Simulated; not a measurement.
# Yb2Ir4, a composed functional: a self-consistent calculation at fixed positions

Program: an electronic-structure code (development build), plane waves with its own PAW datasets. The cell matches entry 1523888 of the Crystallography Open Database, at 0.998 times its volume per atom.

## Input

Lengths are in Å, energies in eV and positions fractional. Keys for the starting density, mixing and convergence are left out.

```yaml
crystal:
  lattice:
    - [0.0, 3.732213, 3.732213]
    - [3.732213, 0.0, 3.732213]
    - [3.732213, 3.732213, 0.0]
  atoms:
    - { symbol: Yb, position: [0.0, 0.0, 0.0], spin: 1.0 }
    - { symbol: Yb, position: [0.25, 0.25, 0.25], spin: -1.0 }
    - { symbol: Ir, position: [0.625, 0.625, 0.625], spin: 1.0 }
    - { symbol: Ir, position: [0.125, 0.625, 0.625], spin: -1.0 }
    - { symbol: Ir, position: [0.625, 0.625, 0.125], spin: 1.0 }
    - { symbol: Ir, position: [0.625, 0.125, 0.625], spin: -1.0 }
kpoints:
  mp_grid: { grid: [4, 4, 4], shift: [0, 0, 0] }
magnetization:
  spin_polarized: true
scf:
  occupations: { method: fermi_dirac }
hamiltonian:
  pseudopotentials: { kind: paw }
  xc:
    exchange: pbe
    correlation: pbe
    exx: { coeff: 0.41, omega: 0.233 }
basis:
  ecutwfc: 420
```

## Result

- Free energy: -75343.8029 eV per cell, -12557.3005 eV per atom (its zero depends on the PAW datasets)
- Energy extrapolated to zero smearing: -75343.7529 eV per cell
- Valence electrons: 116
- k-points at the start of the run: 18
- Spin: collinear
- Total spin moment of the cell: about 0.0 μB

Electrons near each atom are the smooth valence density's integral over a sphere (radii in Å: Yb 1.40, Ir 1.40). The spheres may overlap, only waves up to 11 Å⁻¹ are summed, and the values aren't ionic charges. The spin moments are the program's own, from other spheres that don't overlap.

| Atom | Electrons | Spin moment, μB |
|---|---|---|
| Yb 1 | 21.89 | 1.01 |
| Yb 2 | 21.89 | -1.01 |
| Ir 3 | 16.28 | 0.01 |
| Ir 4 | 16.28 | -0.01 |
| Ir 5 | 16.28 | 0.01 |
| Ir 6 | 16.28 | -0.01 |

Long-wave Fourier components of the smooth valence density, as its integral over the cell times exp(-iG·r), in electrons:

| h k l | d, Å | Re | Im |
|---|---|---|---|
| 0 0 1 | 4.310 | 0.92 | -0.91 |
| 0 1 0 | 4.310 | 0.91 | -0.92 |
| 1 0 0 | 4.310 | 0.91 | -0.92 |
| 1 1 1 | 4.310 | 0.92 | 0.91 |
| 0 1 -1 | 2.639 | 29.6 | 0.00 |
| 1 0 -1 | 2.639 | 29.6 | 0.00 |
| 1 1 2 | 2.639 | 29.6 | 0.00 |
| 1 2 1 | 2.639 | 29.6 | 0.00 |
| 1 -1 0 | 2.639 | 29.6 | 0.00 |
| 2 1 1 | 2.639 | 29.6 | 0.00 |
| 0 1 2 | 2.251 | 23.0 | 23.0 |
| 0 2 1 | 2.251 | 23.0 | 23.0 |
| 1 0 2 | 2.251 | 23.0 | 23.0 |
| 1 1 -1 | 2.251 | 23.0 | -23.0 |

This state isn't known to be the ground state.
